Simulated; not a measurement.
# LaIr3B2, HSE06: a self-consistent calculation at fixed positions

Program: an electronic-structure code (development build), plane waves with its own PAW datasets. The cell matches entry 1510723 of the Crystallography Open Database, at 1.034 times its volume per atom.

## Input

Lengths are in Å, energies in eV and positions fractional. Keys for the starting density, mixing and convergence are left out.

```yaml
crystal:
  lattice:
    - [5.605104, 0.0, 0.0]
    - [-2.802552, 4.854164, 0.0]
    - [0.0, 0.0, 3.150912]
  atoms:
    - { symbol: La, position: [0.0, 0.0, 0.0] }
    - { symbol: Ir, position: [0.5, 0.0, 0.5] }
    - { symbol: Ir, position: [0.5, 0.5, 0.5] }
    - { symbol: Ir, position: [0.0, 0.5, 0.5] }
    - { symbol: B, position: [0.3333, 0.6667, 0.0] }
    - { symbol: B, position: [0.6666, 0.3333, 0.0] }
kpoints:
  mp_grid: { grid: [2, 2, 4], shift: [0, 0, 0] }
magnetization:
  spin_polarized: false
scf:
  occupations: { method: fermi_dirac }
hamiltonian:
  pseudopotentials: { kind: paw }
  xc: hse06
basis:
  ecutwfc: 420
```

## Result

The hybrid ran on the mesh above. Its free energy and density were then corrected to a 4×4×6 mesh, by adding the change that a PBE run showed between the two meshes.

- Free energy: -42381.9361 eV per cell, -7063.6560 eV per atom (its zero depends on the PAW datasets)
- Valence electrons: 68
- k-points at the start of the run: 9
- Spin: not polarised

Electrons near each atom are the smooth valence density's integral over a sphere (radii in Å: La 1.40, Ir 1.40, B 1.15). The spheres may overlap, only waves up to 11 Å⁻¹ are summed, and the values aren't ionic charges.

| Atom | Electrons |
|---|---|
| La 1 | 8.26 |
| Ir 2 | 16.23 |
| Ir 3 | 16.22 |
| Ir 4 | 16.22 |
| B 5 | 3.00 |
| B 6 | 3.00 |

Long-wave Fourier components of the smooth valence density, as its integral over the cell times exp(-iG·r), in electrons:

| h k l | d, Å | Re | Im |
|---|---|---|---|
| 0 1 0 | 4.854 | -8.73 | 0.00 |
| 1 0 0 | 4.854 | -8.73 | 0.00 |
| 1 -1 0 | 4.854 | -8.73 | 0.00 |
| 0 0 1 | 3.151 | -24.0 | 0.00 |
| 1 1 0 | 2.803 | -3.67 | 0.00 |
| 1 -2 0 | 2.803 | -3.67 | 0.00 |
| 2 -1 0 | 2.803 | -3.67 | 0.00 |
| 0 1 1 | 2.643 | 10.7 | 0.00 |
| 0 1 -1 | 2.643 | 10.7 | 0.00 |
| 1 0 1 | 2.643 | 10.7 | 0.00 |
| 1 0 -1 | 2.643 | 10.7 | 0.00 |
| 1 -1 1 | 2.643 | 10.7 | 0.00 |
| 1 -1 -1 | 2.643 | 10.7 | 0.00 |
| 0 2 0 | 2.427 | 24.7 | 0.00 |

This state isn't known to be the ground state.
